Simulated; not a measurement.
# Ni5Y, PBEsol: a self-consistent calculation at fixed positions

Program: an electronic-structure code (development build), plane waves with its own PAW datasets. The cell is strained, with displaced atoms. It was generated, and needn't be a real material.

## Input

Lengths are in Å, energies in eV and positions fractional. Keys for the starting density, mixing and convergence are left out.

```yaml
crystal:
  lattice:
    - [2.483593, 4.281289, -0.006838]
    - [-2.461381, 4.268465, 0.017452]
    - [-0.01981, 0.004997, 4.022006]
  atoms:
    - { symbol: Ni, position: [0.541233, 0.460135, 0.530274] }
    - { symbol: Ni, position: [0.494277, 0.018361, 0.434387] }
    - { symbol: Ni, position: [0.969996, 0.564897, 0.58507] }
    - { symbol: Ni, position: [0.369176, 0.267437, 0.035241] }
    - { symbol: Ni, position: [0.718746, 0.672724, 0.982811] }
    - { symbol: "Y", position: [0.009062, 0.976496, 0.959228] }
kpoints:
  mp_grid: { grid: [4, 4, 5], shift: [0.0, 0.0, 0.0] }
magnetization:
  spin_polarized: false
scf:
  occupations: { method: tetrahedron }
  lower_state_search: "off"
hamiltonian:
  pseudopotentials: { kind: paw }
  xc: pbesol
basis:
  ecutwfc: 420
```

## Result

- Free energy: -32818.7171 eV per cell, -5469.7862 eV per atom (its zero depends on the PAW datasets)
- Valence electrons: 101
- k-points at the start of the run: 42
- Spin: not polarised

Electrons near each atom are the smooth valence density's integral over a sphere (radii in Å: Ni 1.38, Y 1.40). The spheres may overlap, only waves up to 11 Å⁻¹ are summed, and the values aren't ionic charges.

| Atom | Electrons |
|---|---|
| Ni 1 | 17.70 |
| Ni 2 | 18.30 |
| Ni 3 | 18.22 |
| Ni 4 | 18.25 |
| Ni 5 | 18.27 |
| Y 6 | 8.99 |

Long-wave Fourier components of the smooth valence density, as its integral over the cell times exp(-iG·r), in electrons:

| h k l | d, Å | Re | Im |
|---|---|---|---|
| 1 0 0 | 4.290 | -21.6 | 9.81 |
| 1 1 0 | 4.275 | -30.1 | 7.14 |
| 0 1 0 | 4.271 | -15.6 | -0.10 |
| 0 0 1 | 4.022 | -5.24 | 4.65 |
| 1 0 -1 | 2.945 | 12.8 | -14.6 |
| 0 1 1 | 2.942 | 1.27 | -13.6 |
| 1 1 1 | 2.933 | -1.73 | 1.91 |
| 1 1 -1 | 2.925 | -5.71 | -4.75 |
| 1 0 1 | 2.924 | 1.43 | 10.8 |
| 0 1 -1 | 2.914 | 15.5 | 12.8 |
| 2 1 0 | 2.475 | 13.7 | -5.07 |
| 1 -1 0 | 2.472 | 13.9 | -26.2 |
| 1 2 0 | 2.464 | 11.1 | -4.62 |
| 2 0 0 | 2.145 | 23.0 | 5.84 |

This state isn't known to be the ground state.
